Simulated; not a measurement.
# O7Zn2V2, r2SCAN: a self-consistent calculation at fixed positions

Program: an electronic-structure code (development build), plane waves with its own PAW datasets. The cell is strained, with displaced atoms. It was generated, and needn't be a real material.

## Input

Lengths are in Å, energies in eV and positions fractional. Keys for the starting density, mixing and convergence are left out.

```yaml
crystal:
  lattice:
    - [3.43321801, 4.12557167, 0.01224005]
    - [3.47190933, -4.15735398, -0.0027748]
    - [1.56512769, -0.01573609, -4.73468523]
  atoms:
    - { symbol: O, position: [0.42482618, 0.41129756, 0.78665351] }
    - { symbol: O, position: [0.60309058, 0.58931453, 0.20168916] }
    - { symbol: O, position: [0.37209731, 0.08570884, 0.28992257] }
    - { symbol: O, position: [0.92897287, 0.63448425, 0.69239386] }
    - { symbol: O, position: [0.64346342, 0.93371746, 0.71661046] }
    - { symbol: O, position: [0.07594413, 0.37150867, 0.27732921] }
    - { symbol: Zn, position: [0.31813108, 0.69158205, 0.4873494] }
    - { symbol: Zn, position: [0.68596888, 0.31908079, 0.49418157] }
    - { symbol: V, position: [0.23555432, 0.22474889, 0.10569355], spin: 2.0 }
    - { symbol: V, position: [0.7674948, 0.77411526, 0.89907248], spin: 2.0 }
    - { symbol: O, position: [0.99478522, 0.98684503, 0.00934845] }
kpoints:
  mp_grid: { grid: [4, 4, 4], shift: [0.0, 0.5, 0.5] }
magnetization:
  spin_polarized: true
scf:
  occupations: { method: fermi_dirac }
hamiltonian:
  pseudopotentials: { kind: paw }
  xc: r2scan
basis:
  ecutwfc: 500
```

## Result

- Free energy: -16467.4199 eV per cell, -1497.0382 eV per atom (its zero depends on the PAW datasets)
- Energy extrapolated to zero smearing: -16467.4199 eV per cell
- Valence electrons: 92
- k-points at the start of the run: 32
- Spin: collinear, with every site's spin moment under 0.01 μB

Electrons near each atom are the smooth valence density's integral over a sphere (radii in Å: O 0.95, Zn 1.40, V 1.40). The spheres may overlap, only waves up to 11 Å⁻¹ are summed, and the values aren't ionic charges.

| Atom | Electrons |
|---|---|
| O 1 | 5.81 |
| O 2 | 5.91 |
| O 3 | 6.10 |
| O 4 | 5.85 |
| O 5 | 6.09 |
| O 6 | 5.96 |
| Zn 7 | 11.11 |
| Zn 8 | 11.29 |
| V 9 | 16.38 |
| V 10 | 16.57 |
| O 11 | 5.77 |

Long-wave Fourier components of the smooth valence density, as the integral over the cell of the density times exp(-iG·r), in electrons:

| h k l | d, Å | Re | Im |
|---|---|---|---|
| 0 1 0 | 5.161 | -6.29 | 0.31 |
| 1 0 0 | 5.123 | -7.15 | 1.32 |
| 0 0 1 | 4.737 | -0.44 | -1.75 |
| 1 -1 0 | 4.141 | 16.8 | -1.77 |
| 0 1 1 | 4.022 | -5.32 | 0.62 |
| 1 0 1 | 3.992 | -7.40 | 0.15 |
| 1 1 0 | 3.280 | -8.14 | 0.79 |
| 1 1 1 | 3.206 | -37.6 | 0.88 |
| 0 1 -1 | 3.125 | 26.5 | -0.47 |
| 1 -1 -1 | 3.123 | 33.6 | 0.41 |
| 1 0 -1 | 3.122 | 26.4 | 0.38 |
| 1 -1 1 | 3.112 | 32.6 | 0.93 |
| 0 2 0 | 2.581 | -13.2 | 0.73 |
| 2 0 0 | 2.561 | -13.4 | 0.15 |

This state isn't known to be the ground state.
